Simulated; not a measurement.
# Cs2Zr2Cu2Se6, r2SCAN: a self-consistent calculation at fixed positions

Program: an electronic-structure code (development build), plane waves with its own PAW datasets. The cell matches entry 4320319 of the Crystallography Open Database, at 1.048 times its volume per atom.

## Input

Lengths are in Å, energies in eV and positions fractional. Keys for the starting density, mixing and convergence are left out.

```yaml
crystal:
  lattice:
    - [3.964779, 0.0, 0.0]
    - [1.98239, -8.045871, 0.0]
    - [0.0, 0.0, -10.37669]
  atoms:
    - { symbol: Cs, position: [0.74457, 0.51086, 0.75] }
    - { symbol: Cs, position: [0.25543, 0.48914, 0.25] }
    - { symbol: Zr, position: [0.0, 0.0, 0.0] }
    - { symbol: Zr, position: [0.0, 0.0, 0.5] }
    - { symbol: Cu, position: [0.46521, 0.06958, 0.75] }
    - { symbol: Cu, position: [0.53479, 0.93042, 0.25] }
    - { symbol: Se, position: [0.38538, 0.22924, 0.9511] }
    - { symbol: Se, position: [0.61462, 0.77076, 0.4511] }
    - { symbol: Se, position: [0.61462, 0.77076, 0.0489] }
    - { symbol: Se, position: [0.38538, 0.22924, 0.5489] }
    - { symbol: Se, position: [0.05833, 0.88334, 0.75] }
    - { symbol: Se, position: [0.94167, 0.11666, 0.25] }
kpoints:
  mp_grid: { grid: [5, 3, 2], shift: [0.5, 0.0, 0.5] }
magnetization:
  spin_polarized: false
scf:
  occupations: { method: fermi_dirac }
  lower_state_search: "off"
hamiltonian:
  pseudopotentials: { kind: paw }
  xc: r2scan
basis:
  ecutwfc: 500
```

## Result

- Free energy: -65909.2131 eV per cell, -5492.4344 eV per atom (its zero depends on the PAW datasets)
- Energy extrapolated to zero smearing: -65909.2116 eV per cell
- Valence electrons: 176
- k-points at the start of the run: 8
- Spin: not polarised

Electrons near each atom are the smooth valence density's integral over a sphere (radii in Å: Cs 1.40, Zr 1.40, Cu 1.40, Se 1.40). The spheres may overlap, only waves up to 11 Å⁻¹ are summed, and the values aren't ionic charges.

| Atom | Electrons |
|---|---|
| Cs 1 | 6.69 |
| Cs 2 | 6.69 |
| Zr 3 | 9.77 |
| Zr 4 | 9.77 |
| Cu 5 | 18.60 |
| Cu 6 | 18.60 |
| Se 7 | 15.13 |
| Se 8 | 15.13 |
| Se 9 | 15.13 |
| Se 10 | 15.13 |
| Se 11 | 15.20 |
| Se 12 | 15.20 |

Long-wave Fourier components of the smooth valence density, as its integral over the cell times exp(-iG·r), in electrons:

| h k l | d, Å | Re | Im |
|---|---|---|---|
| 0 1 0 | 8.046 | 69.5 | 0.00 |
| 0 1 1 | 6.358 | 12.1 | 0.00 |
| 0 1 -1 | 6.358 | -12.1 | 0.00 |
| 0 0 2 | 5.188 | -10.6 | 0.00 |
| 0 1 2 | 4.360 | -17.7 | 0.00 |
| 0 1 -2 | 4.360 | -17.7 | 0.00 |
| 0 2 0 | 4.023 | -1.63 | 0.00 |
| 1 0 0 | 3.850 | -31.2 | 0.00 |
| 1 1 0 | 3.850 | -31.2 | 0.00 |
| 0 2 1 | 3.751 | 4.68 | 0.00 |
| 0 2 -1 | 3.751 | -4.68 | 0.00 |
| 1 0 1 | 3.609 | 17.0 | 0.00 |
| 1 0 -1 | 3.609 | -17.0 | 0.00 |
| 1 1 1 | 3.609 | -17.0 | 0.00 |

This state isn't known to be the ground state.
